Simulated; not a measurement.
# Ni2F4, r2SCAN +U with spin-orbit coupling: a self-consistent calculation at fixed positions

Program: an electronic-structure code (development build), plane waves with its own PAW datasets. The cell is a known structure type with other elements put in, at an estimated volume. It was generated, and needn't be a real material.

## Input

Lengths are in Å, energies in eV and positions fractional. Keys for the starting density, mixing and convergence are left out.

```yaml
crystal:
  lattice:
    - [4.66957819, 0.0, 0.0]
    - [0.0, 4.66957819, 0.0]
    - [0.0, 0.0, 3.06955506]
  atoms:
    - { symbol: Ni, position: [0.0, 0.0, 0.0] }
    - { symbol: Ni, position: [0.5, 0.5, 0.5] }
    - { symbol: F, position: [0.304, 0.304, 0.0] }
    - { symbol: F, position: [0.696, 0.696, 0.0] }
    - { symbol: F, position: [0.804, 0.196, 0.5] }
    - { symbol: F, position: [0.196, 0.804, 0.5] }
kpoints:
  mp_grid: { grid: [4, 4, 6], shift: [0.0, 0.0, 0.0] }
magnetization:
  noncollinear: true
  spin_orbit: true
scf:
  occupations: { method: fermi_dirac, width: 0.0114 }
hamiltonian:
  pseudopotentials: { kind: paw_fr }
  xc: r2scan
  hubbard:
    projectors: all-electron-ortho-atomic
    sites: [{ species: Ni, l: d, u: 4.39, j: 0.45 }]
basis:
  ecutwfc: 500
```

## Result

- Free energy: -14922.4783 eV per cell, -2487.0797 eV per atom (its zero depends on the PAW datasets)
- Energy extrapolated to zero smearing: -14922.4783 eV per cell
- Valence electrons: 64
- k-points at the start of the run: 24
- Spin: spinor wavefunctions, with every site's spin moment under 0.01 μB

Electrons near each atom are the smooth valence density's integral over a sphere (radii in Å: Ni 1.38, F 0.96). The spheres may overlap, only waves up to 11 Å⁻¹ are summed, and the values aren't ionic charges.

| Atom | Electrons |
|---|---|
| Ni 1 | 17.56 |
| Ni 2 | 17.56 |
| F 3 | 6.75 |
| F 4 | 6.75 |
| F 5 | 6.75 |
| F 6 | 6.75 |

Eigenvalues of the Hubbard occupation matrices (spin and orbital together):

- Ni 1 3d: 0.15 0.15 0.99 0.99 1.00 1.00 1.00 1.00 1.00 1.00
- Ni 2 3d: 0.15 0.15 0.99 0.99 1.00 1.00 1.00 1.00 1.00 1.00

Long-wave Fourier components of the smooth valence density, as its integral over the cell times exp(-iG·r), in electrons:

| h k l | d, Å | Re | Im |
|---|---|---|---|
| 1 1 0 | 3.302 | 30.4 | 0.00 |
| 1 -1 0 | 3.302 | 30.4 | 0.00 |
| 0 1 1 | 2.565 | 18.2 | 0.00 |
| 0 1 -1 | 2.565 | 18.2 | 0.00 |
| 1 0 1 | 2.565 | 18.2 | 0.00 |
| 1 0 -1 | 2.565 | 18.2 | 0.00 |
| 0 2 0 | 2.335 | 9.14 | 0.00 |
| 2 0 0 | 2.335 | 9.14 | 0.00 |
| 1 1 1 | 2.248 | -15.9 | 0.00 |
| 1 1 -1 | 2.248 | -15.9 | 0.00 |
| 1 -1 1 | 2.248 | 15.9 | 0.00 |
| 1 -1 -1 | 2.248 | 15.9 | 0.00 |
| 1 2 0 | 2.088 | 9.92 | 0.00 |
| 1 -2 0 | 2.088 | -9.92 | 0.00 |

A later search on this cell and these settings reached a state 903 meV per atom lower, so the state above isn't the ground state.
